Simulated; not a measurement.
# LuI3, r2SCAN: a self-consistent calculation at fixed positions

Program: an electronic-structure code (development build), plane waves with its own PAW datasets. The cell is a known structure type with other elements put in, then strained and with its atoms displaced. It was generated, and needn't be a real material.

## Input

Lengths are in Å, energies in eV and positions fractional. Keys for the starting density, mixing and convergence are left out.

```yaml
crystal:
  lattice:
    - [5.315755, 0.007005, 0.002152]
    - [0.007005, 5.331488, 0.012053]
    - [0.002152, 0.012053, 5.336524]
  atoms:
    - { symbol: Lu, position: [0.046865, 0.039231, 0.990365] }
    - { symbol: I, position: [0.96207, 0.474212, 0.484693] }
    - { symbol: I, position: [0.433315, 0.961731, 0.520347] }
    - { symbol: I, position: [0.490235, 0.573485, 0.99151] }
kpoints:
  mp_grid: { grid: [4, 4, 4], shift: [0.0, 0.0, 0.0] }
magnetization:
  spin_polarized: false
scf:
  occupations: { method: fermi_dirac }
  lower_state_search: "off"
hamiltonian:
  pseudopotentials: { kind: paw }
  xc: r2scan
basis:
  ecutwfc: 500
```

## Result

- Free energy: -37329.4863 eV per cell, -9332.3716 eV per atom (its zero depends on the PAW datasets)
- Energy extrapolated to zero smearing: -37329.4761 eV per cell
- Valence electrons: 76
- k-points at the start of the run: 36
- Spin: not polarised

Electrons near each atom are the smooth valence density's integral over a sphere (radii in Å: Lu 1.40, I 1.40). The spheres may overlap, only waves up to 11 Å⁻¹ are summed, and the values aren't ionic charges.

| Atom | Electrons |
|---|---|
| Lu 1 | 22.40 |
| I 2 | 15.07 |
| I 3 | 15.09 |
| I 4 | 15.09 |

Long-wave Fourier components of the smooth valence density, as its integral over the cell times exp(-iG·r), in electrons:

| h k l | d, Å | Re | Im |
|---|---|---|---|
| 0 0 1 | 5.337 | 7.04 | 2.49 |
| 0 1 0 | 5.331 | 7.59 | 2.14 |
| 1 0 0 | 5.316 | 6.92 | -9.61 |
| 0 1 1 | 3.780 | 7.34 | 3.10 |
| 1 1 0 | 3.769 | 6.82 | -26.7 |
| 1 0 1 | 3.768 | 6.69 | -6.33 |
| 1 0 -1 | 3.765 | 4.13 | -2.22 |
| 0 1 -1 | 3.763 | 8.44 | -3.31 |
| 1 -1 0 | 3.759 | 5.59 | 1.95 |
| 1 1 1 | 3.084 | 43.1 | -1.39 |
| 1 -1 -1 | 3.077 | 46.5 | 5.70 |
| 1 1 -1 | 3.073 | 40.6 | -3.94 |
| 1 -1 1 | 3.070 | 46.4 | 8.11 |
| 0 0 2 | 2.668 | 42.4 | 2.32 |

This state isn't known to be the ground state.
